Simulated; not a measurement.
# CrAl17N18, PBE +U: a self-consistent calculation at fixed positions

Program: an electronic-structure code (development build), plane waves with its own PAW datasets. The cell is a crystal's, with a point defect. It was generated, and needn't be a real material.

## Input

Lengths are in Å, energies in eV and positions fractional. Keys for the starting density, mixing and convergence are left out.

```yaml
crystal:
  lattice:
    - [9.4282976, 0.0, 0.0]
    - [-4.7141488, 8.16514524, 0.0]
    - [0.0, 0.0, 5.07556688]
  atoms:
    - { symbol: Cr, position: [0.111111111, 0.888888889, 0.0], spin: 1.0 }
    - { symbol: Al, position: [0.111111111, 0.222222222, 0.0] }
    - { symbol: Al, position: [0.111111111, 0.555555556, 0.0] }
    - { symbol: Al, position: [0.444444444, 0.888888889, 0.0] }
    - { symbol: Al, position: [0.444444444, 0.222222222, 0.0] }
    - { symbol: Al, position: [0.444444444, 0.555555556, 0.0] }
    - { symbol: Al, position: [0.777777778, 0.888888889, 0.0] }
    - { symbol: Al, position: [0.777777778, 0.222222222, 0.0] }
    - { symbol: Al, position: [0.777777778, 0.555555556, 0.0] }
    - { symbol: Al, position: [0.222222222, 0.777777778, 0.5] }
    - { symbol: Al, position: [0.222222222, 0.111111111, 0.5] }
    - { symbol: Al, position: [0.222222222, 0.444444444, 0.5] }
    - { symbol: Al, position: [0.555555556, 0.777777778, 0.5] }
    - { symbol: Al, position: [0.555555556, 0.111111111, 0.5] }
    - { symbol: Al, position: [0.555555556, 0.444444444, 0.5] }
    - { symbol: Al, position: [0.888888889, 0.777777778, 0.5] }
    - { symbol: Al, position: [0.888888889, 0.111111111, 0.5] }
    - { symbol: Al, position: [0.888888889, 0.444444444, 0.5] }
    - { symbol: "N", position: [0.111111111, 0.888888889, 0.379] }
    - { symbol: "N", position: [0.111111111, 0.222222222, 0.379] }
    - { symbol: "N", position: [0.111111111, 0.555555556, 0.379] }
    - { symbol: "N", position: [0.444444444, 0.888888889, 0.379] }
    - { symbol: "N", position: [0.444444444, 0.222222222, 0.379] }
    - { symbol: "N", position: [0.444444444, 0.555555556, 0.379] }
    - { symbol: "N", position: [0.777777778, 0.888888889, 0.379] }
    - { symbol: "N", position: [0.777777778, 0.222222222, 0.379] }
    - { symbol: "N", position: [0.777777778, 0.555555556, 0.379] }
    - { symbol: "N", position: [0.222222222, 0.777777778, 0.879] }
    - { symbol: "N", position: [0.222222222, 0.111111111, 0.879] }
    - { symbol: "N", position: [0.222222222, 0.444444444, 0.879] }
    - { symbol: "N", position: [0.555555556, 0.777777778, 0.879] }
    - { symbol: "N", position: [0.555555556, 0.111111111, 0.879] }
    - { symbol: "N", position: [0.555555556, 0.444444444, 0.879] }
    - { symbol: "N", position: [0.888888889, 0.777777778, 0.879] }
    - { symbol: "N", position: [0.888888889, 0.111111111, 0.879] }
    - { symbol: "N", position: [0.888888889, 0.444444444, 0.879] }
kpoints:
  mp_grid: { grid: [3, 3, 4], shift: [0.0, 0.0, 0.0] }
magnetization:
  spin_polarized: true
scf:
  occupations: { method: fermi_dirac }
hamiltonian:
  pseudopotentials: { kind: paw }
  xc: pbe
  hubbard:
    projectors: all-electron-ortho-atomic
    sites: [{ species: Cr, l: d, u_eff: 3.19 }]
basis:
  ecutwfc: 420
total_charge: 2
```

## Result

- Free energy: -19486.8494 eV per cell, -541.3014 eV per atom (its zero depends on the PAW datasets)
- Energy extrapolated to zero smearing: -19486.7280 eV per cell
- Valence electrons: 153
- k-points at the start of the run: 10
- Spin: collinear
- Total spin moment of the cell: about 1.7 μB

Electrons near each atom are the smooth valence density's integral over a sphere (radii in Å: Cr 1.40, Al 1.40, N 1.02). The spheres may overlap, only waves up to 11 Å⁻¹ are summed, and the values aren't ionic charges. The spin moments are the program's own, from other spheres that don't overlap.

| Atom | Electrons | Spin moment, μB |
|---|---|---|
| Cr 1 | 14.08 | 1.78 |
| Al 2 | 3.19 | 0.00 |
| Al 3 | 3.19 | 0.00 |
| Al 4 | 3.19 | 0.00 |
| Al 5 | 3.19 | 0.00 |
| Al 6 | 3.20 | 0.00 |
| Al 7 | 3.19 | 0.00 |
| Al 8 | 3.19 | 0.00 |
| Al 9 | 3.19 | 0.00 |
| Al 10 | 3.20 | 0.00 |
| Al 11 | 3.20 | 0.00 |
| Al 12 | 3.20 | 0.00 |
| Al 13 | 3.20 | 0.00 |
| Al 14 | 3.20 | 0.00 |
| Al 15 | 3.20 | 0.00 |
| Al 16 | 3.20 | 0.00 |
| Al 17 | 3.20 | 0.00 |
| Al 18 | 3.20 | 0.00 |
| N 19 | 5.09 | -0.06 |
| N 20 | 5.10 | -0.01 |
| N 21 | 5.10 | -0.01 |
| N 22 | 5.10 | -0.01 |
| N 23 | 5.09 | -0.01 |
| N 24 | 5.09 | -0.01 |
| N 25 | 5.10 | -0.01 |
| N 26 | 5.09 | -0.01 |
| N 27 | 5.09 | -0.01 |
| N 28 | 5.08 | -0.08 |
| N 29 | 5.08 | -0.08 |
| N 30 | 5.09 | -0.01 |
| N 31 | 5.09 | -0.01 |
| N 32 | 5.09 | -0.01 |
| N 33 | 5.09 | -0.01 |
| N 34 | 5.08 | -0.08 |
| N 35 | 5.09 | -0.01 |
| N 36 | 5.09 | -0.01 |

Eigenvalues of the Hubbard occupation matrices (spin up; spin down):

- Cr 1 3d: 0.45 0.45 0.45 0.96 0.96; 0.12 0.12 0.29 0.29 0.29

Long-wave Fourier components of the smooth valence density, as its integral over the cell times exp(-iG·r), in electrons:

| h k l | d, Å | Re | Im |
|---|---|---|---|
| 1 0 0 | 8.165 | 8.07 | -6.74 |
| 1 -1 0 | 8.165 | 1.80 | -10.4 |
| 0 1 0 | 8.165 | 8.07 | 6.74 |
| 0 0 1 | 5.076 | 10.0 | -0.13 |
| 2 -1 0 | 4.714 | -4.97 | -8.61 |
| 1 1 0 | 4.714 | 9.94 | 0.00 |
| 1 -2 0 | 4.714 | -4.97 | -8.61 |
| 1 0 1 | 4.311 | 7.47 | -6.29 |
| 1 0 -1 | 4.311 | 7.56 | -6.26 |
| 1 -1 1 | 4.311 | 1.64 | -9.68 |
| 1 -1 -1 | 4.311 | 1.71 | -9.62 |
| 0 1 1 | 4.311 | 7.56 | 6.26 |
| 0 1 -1 | 4.311 | 7.47 | 6.29 |
| 2 0 0 | 4.083 | 1.82 | -9.49 |

This state isn't known to be the ground state.
